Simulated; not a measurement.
# Ga2LiRuF3La, a composed functional: a self-consistent calculation at fixed positions

Program: an electronic-structure code (development build), plane waves with its own PAW datasets. The cell is a stack of two films. It was generated, and needn't be a real material.

## Input

Lengths are in Å, energies in eV and positions fractional. Keys for the starting density, mixing and convergence are left out.

```yaml
crystal:
  lattice:
    - [4.224131, -0.016718, -0.021519]
    - [-1.881206, -3.513884, 0.002629]
    - [-0.037145, 0.014576, 7.213943]
  atoms:
    - { symbol: Ga, position: [0.978156, 0.783685, 0.186953] }
    - { symbol: Ga, position: [0.63556, 0.099463, 0.439274] }
    - { symbol: Li, position: [0.299615, 0.439735, 0.315903] }
    - { symbol: Ru, position: [0.63722, 0.106978, 0.062902] }
    - { symbol: F, position: [0.554241, 0.242636, 0.833718] }
    - { symbol: F, position: [0.310363, 0.622811, 0.623877] }
    - { symbol: La, position: [0.936379, 0.934145, 0.727817] }
    - { symbol: F, position: [0.182461, 0.560331, 0.935152] }
kpoints:
  mp_grid: { grid: [5, 5, 3], shift: [0.0, 0.5, 0.5] }
magnetization:
  spin_polarized: false
scf:
  occupations: { method: gaussian, width: 0.0296 }
  lower_state_search: "off"
hamiltonian:
  pseudopotentials: { kind: paw }
  xc: { exchange: pbe, correlation: none }
basis:
  ecutwfc: 420
```

## Result

- Free energy: -22066.7891 eV per cell, -2758.3486 eV per atom (its zero depends on the PAW datasets)
- Energy extrapolated to zero smearing: -22066.7884 eV per cell
- Valence electrons: 77
- k-points at the start of the run: 38
- Spin: not polarised

Electrons near each atom are the smooth valence density's integral over a sphere (radii in Å: Ga 1.40, Li 1.40, Ru 1.40, F 0.96, La 1.40). The spheres may overlap, only waves up to 11 Å⁻¹ are summed, and the values aren't ionic charges.

| Atom | Electrons |
|---|---|
| Ga 1 | 12.27 |
| Ga 2 | 12.22 |
| Li 3 | 3.08 |
| Ru 4 | 15.57 |
| F 5 | 6.88 |
| F 6 | 6.76 |
| La 7 | 8.28 |
| F 8 | 6.73 |

Long-wave Fourier components of the smooth valence density, as its integral over the cell times exp(-iG·r), in electrons:

| h k l | d, Å | Re | Im |
|---|---|---|---|
| 0 0 1 | 7.214 | 9.34 | -1.75 |
| 1 0 0 | 3.732 | -4.95 | 8.92 |
| 0 0 2 | 3.607 | 2.74 | -4.79 |
| 0 1 0 | 3.521 | 12.2 | -1.34 |
| 1 -1 0 | 3.510 | -19.1 | 0.67 |
| 1 0 -1 | 3.329 | -3.82 | 5.65 |
| 1 0 1 | 3.300 | 11.4 | -2.54 |
| 0 1 -1 | 3.169 | -3.43 | 6.10 |
| 1 -1 -1 | 3.164 | 2.23 | -9.41 |
| 0 1 1 | 3.159 | 2.15 | -7.49 |
| 1 -1 1 | 3.149 | -9.58 | -4.21 |
| 1 0 -2 | 2.608 | -12.0 | 11.9 |
| 1 0 2 | 2.579 | -12.2 | -3.35 |
| 0 1 -2 | 2.525 | -9.12 | -7.04 |

This state isn't known to be the ground state.
